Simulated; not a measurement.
# Sn4Gd4Ni4, PBE: a self-consistent calculation at fixed positions

Program: an electronic-structure code (development build), plane waves with its own PAW datasets. The cell matches entry 1522797 of the Crystallography Open Database, at 1.045 times its volume per atom.

## Input

Lengths are in Å, energies in eV and positions fractional. Keys for the starting density, mixing and convergence are left out.

```yaml
crystal:
  lattice:
    - [7.343344, 0.0, 0.0]
    - [0.0, 4.545831, 0.0]
    - [0.0, 0.0, 7.795898]
  atoms:
    - { symbol: Sn, position: [0.301, 0.25, 0.41] }
    - { symbol: Sn, position: [0.199, 0.75, 0.91] }
    - { symbol: Sn, position: [0.801, 0.25, 0.09] }
    - { symbol: Sn, position: [0.699, 0.75, 0.59] }
    - { symbol: Gd, position: [0.0, 0.25, 0.7] }
    - { symbol: Gd, position: [0.5, 0.75, 0.2] }
    - { symbol: Gd, position: [0.5, 0.25, 0.8] }
    - { symbol: Gd, position: [0.0, 0.75, 0.3] }
    - { symbol: Ni, position: [0.199, 0.25, 0.09] }
    - { symbol: Ni, position: [0.301, 0.75, 0.59] }
    - { symbol: Ni, position: [0.699, 0.25, 0.41] }
    - { symbol: Ni, position: [0.801, 0.75, 0.91] }
kpoints:
  mp_grid: { grid: [3, 4, 3], shift: [0.5, 0.5, 0.0] }
magnetization:
  spin_polarized: false
scf:
  occupations: { method: fermi_dirac }
  lower_state_search: "off"
hamiltonian:
  pseudopotentials: { kind: paw }
  xc: pbe
basis:
  ecutwfc: 420
```

## Result

- Free energy: -84763.9896 eV per cell, -7063.6658 eV per atom (its zero depends on the PAW datasets)
- Energy extrapolated to zero smearing: -84762.2530 eV per cell
- Valence electrons: 200
- k-points at the start of the run: 8
- Spin: not polarised

Electrons near each atom are the smooth valence density's integral over a sphere (radii in Å: Sn 1.40, Gd 1.40, Ni 1.38). The spheres may overlap, only waves up to 11 Å⁻¹ are summed, and the values aren't ionic charges.

| Atom | Electrons |
|---|---|
| Sn 1 | 12.43 |
| Sn 2 | 12.43 |
| Sn 3 | 12.43 |
| Sn 4 | 12.43 |
| Gd 5 | 15.84 |
| Gd 6 | 15.84 |
| Gd 7 | 15.84 |
| Gd 8 | 15.84 |
| Ni 9 | 17.49 |
| Ni 10 | 17.49 |
| Ni 11 | 17.49 |
| Ni 12 | 17.49 |

Long-wave Fourier components of the smooth valence density, as its integral over the cell times exp(-iG·r), in electrons:

| h k l | d, Å | Re | Im |
|---|---|---|---|
| 1 0 1 | 5.345 | 11.5 | 0.00 |
| 1 0 -1 | 5.345 | 11.5 | 0.00 |
| 0 1 1 | 3.927 | -5.45 | 0.00 |
| 0 1 -1 | 3.927 | 5.45 | 0.00 |
| 0 0 2 | 3.898 | 1.53 | 0.00 |
| 2 0 0 | 3.672 | -29.4 | 0.00 |
| 1 1 1 | 3.463 | -17.2 | 0.00 |
| 1 1 -1 | 3.463 | -17.2 | 0.00 |
| 1 -1 1 | 3.463 | 17.2 | 0.00 |
| 1 -1 -1 | 3.463 | 17.2 | 0.00 |
| 1 0 2 | 3.443 | -18.5 | 0.00 |
| 1 0 -2 | 3.443 | 18.5 | 0.00 |
| 2 0 1 | 3.322 | -6.86 | 0.00 |
| 2 0 -1 | 3.322 | 6.86 | 0.00 |

This state isn't known to be the ground state.
